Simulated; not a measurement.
# F4Sr2Mn, r2SCAN +U: a self-consistent calculation at fixed positions

Program: an electronic-structure code (development build), plane waves with its own PAW datasets. The cell is a known structure type with other elements put in, at an estimated volume. It was generated, and needn't be a real material.

## Input

Lengths are in Å, energies in eV and positions fractional. Keys for the starting density, mixing and convergence are left out.

```yaml
crystal:
  lattice:
    - [0.0, 4.07608433, 0.0]
    - [4.07608433, 0.0, 0.0]
    - [2.03804267, 2.03804267, -6.32565463]
  atoms:
    - { symbol: F, position: [0.153, 0.153, 0.694] }
    - { symbol: F, position: [0.847, 0.847, 0.306] }
    - { symbol: Sr, position: [0.353, 0.353, 0.294] }
    - { symbol: Sr, position: [0.647, 0.647, 0.706] }
    - { symbol: F, position: [0.0, 0.5, 0.0] }
    - { symbol: F, position: [0.5, 0.0, 0.0] }
    - { symbol: Mn, position: [0.0, 0.0, 0.0] }
kpoints:
  mp_grid: { grid: [5, 5, 3], shift: [0.5, 0.5, 0.0] }
magnetization:
  spin_polarized: true
scf:
  occupations: { method: fermi_dirac }
hamiltonian:
  pseudopotentials: { kind: paw }
  xc: r2scan
  hubbard:
    projectors: all-electron-ortho-atomic
    sites: [{ species: Mn, l: d, u: 2.89, j: 0.41 }]
basis:
  ecutwfc: 500
```

## Result

- Free energy: -14259.5256 eV per cell, -2037.0751 eV per atom (its zero depends on the PAW datasets)
- Energy extrapolated to zero smearing: -14259.4994 eV per cell
- Valence electrons: 63
- k-points at the start of the run: 24
- Spin: collinear
- Total spin moment of the cell: about 3.3 μB

Electrons near each atom are the smooth valence density's integral over a sphere (radii in Å: F 0.96, Sr 1.40, Mn 1.40). The spheres may overlap, only waves up to 11 Å⁻¹ are summed, and the values aren't ionic charges. The spin moments are the program's own, from other spheres that don't overlap.

| Atom | Electrons | Spin moment, μB |
|---|---|---|
| F 1 | 6.77 | -0.01 |
| F 2 | 6.77 | -0.01 |
| Sr 3 | 8.06 | -0.14 |
| Sr 4 | 8.06 | -0.14 |
| F 5 | 6.80 | 0.06 |
| F 6 | 6.80 | 0.06 |
| Mn 7 | 14.86 | 3.99 |

Eigenvalues of the Hubbard occupation matrices (spin up; spin down):

- Mn 7 3d: 0.99 0.99 1.00 1.00 1.00; 0.03 0.06 0.06 0.07 0.10

Long-wave Fourier components of the smooth valence density, as its integral over the cell times exp(-iG·r), in electrons:

| h k l | d, Å | Re | Im |
|---|---|---|---|
| 0 0 1 | 6.326 | 17.5 | 0.00 |
| 0 1 0 | 3.880 | 11.5 | 0.00 |
| 0 1 1 | 3.880 | 11.5 | 0.00 |
| 1 0 0 | 3.880 | 11.5 | 0.00 |
| 1 0 1 | 3.880 | 11.5 | 0.00 |
| 0 0 2 | 3.163 | 5.07 | 0.00 |
| 0 1 2 | 2.931 | 8.12 | 0.00 |
| 0 1 -1 | 2.931 | 8.12 | 0.00 |
| 1 0 2 | 2.931 | 8.12 | 0.00 |
| 1 0 -1 | 2.931 | 8.12 | 0.00 |
| 1 1 1 | 2.882 | 18.8 | 0.00 |
| 1 -1 0 | 2.882 | 18.8 | 0.00 |
| 1 1 0 | 2.623 | -6.03 | 0.00 |
| 1 -1 1 | 2.623 | -6.03 | 0.00 |

This state isn't known to be the ground state.
